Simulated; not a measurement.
# Si4Nb4Ir4, PBEsol: a self-consistent calculation at fixed positions

Program: an electronic-structure code (development build), plane waves with its own PAW datasets. The cell is disordered. It was generated, and needn't be a real material.

## Input

Lengths are in Å, energies in eV and positions fractional. Keys for the starting density, mixing and convergence are left out.

```yaml
crystal:
  lattice:
    - [6.505823, -0.261003, 0.693103]
    - [-0.795094, 5.952731, -0.128656]
    - [-0.34891, 0.329092, 4.587553]
  atoms:
    - { symbol: Si, position: [0.232301, 0.856982, 0.86174] }
    - { symbol: Si, position: [0.094106, 0.009212, 0.304343] }
    - { symbol: Si, position: [0.565823, 0.769386, 0.658412] }
    - { symbol: Si, position: [0.319155, 0.796204, 0.296167] }
    - { symbol: Nb, position: [0.325277, 0.500673, 0.955659] }
    - { symbol: Nb, position: [0.954767, 0.346788, 0.215885] }
    - { symbol: Nb, position: [0.945636, 0.67236, 0.602805] }
    - { symbol: Nb, position: [0.597023, 0.477797, 0.359073] }
    - { symbol: Ir, position: [0.315593, 0.186915, 0.619784] }
    - { symbol: Ir, position: [0.772165, 0.827869, 0.039522] }
    - { symbol: Ir, position: [0.664893, 0.242508, 0.841057] }
    - { symbol: Ir, position: [0.60803, 0.066158, 0.344298] }
kpoints:
  mp_grid: { grid: [3, 3, 4], shift: [0.0, 0.0, 0.5] }
magnetization:
  spin_polarized: false
scf:
  occupations: { method: methfessel_paxton, width: 0.0516 }
  lower_state_search: "off"
hamiltonian:
  pseudopotentials: { kind: paw }
  xc: pbesol
basis:
  ecutwfc: 420
```

## Result

- Free energy: -67657.1038 eV per cell, -5638.0920 eV per atom (its zero depends on the PAW datasets)
- Energy extrapolated to zero smearing: -67657.1041 eV per cell
- Valence electrons: 136
- k-points at the start of the run: 18
- Spin: not polarised

Electrons near each atom are the smooth valence density's integral over a sphere (radii in Å: Si 1.40, Nb 1.40, Ir 1.40). The spheres may overlap, only waves up to 11 Å⁻¹ are summed, and the values aren't ionic charges.

| Atom | Electrons |
|---|---|
| Si 1 | 4.55 |
| Si 2 | 4.37 |
| Si 3 | 4.74 |
| Si 4 | 4.50 |
| Nb 5 | 11.95 |
| Nb 6 | 11.69 |
| Nb 7 | 11.77 |
| Nb 8 | 12.18 |
| Ir 9 | 16.66 |
| Ir 10 | 16.39 |
| Ir 11 | 16.29 |
| Ir 12 | 16.92 |

Long-wave Fourier components of the smooth valence density, as the integral over the cell of the density times exp(-iG·r), in electrons:

| h k l | d, Å | Re | Im |
|---|---|---|---|
| 1 0 0 | 6.444 | -17.5 | 20.5 |
| 0 1 0 | 5.904 | -0.23 | -14.1 |
| 1 -1 0 | 4.791 | -1.76 | -9.82 |
| 0 0 1 | 4.601 | -0.70 | -3.06 |
| 1 1 0 | 4.016 | -11.4 | 21.5 |
| 1 0 1 | 3.814 | 16.6 | 6.21 |
| 0 1 1 | 3.749 | -1.56 | 5.88 |
| 1 0 -1 | 3.679 | -8.72 | 9.64 |
| 0 1 -1 | 3.520 | -7.39 | 8.58 |
| 1 -1 -1 | 3.360 | -11.9 | 16.0 |
| 1 -1 1 | 3.279 | 18.6 | 25.2 |
| 2 0 0 | 3.222 | -11.0 | -2.88 |
| 1 1 1 | 3.133 | 0.50 | 6.90 |
| 2 -1 0 | 3.063 | 0.04 | -10.2 |

This state isn't known to be the ground state.
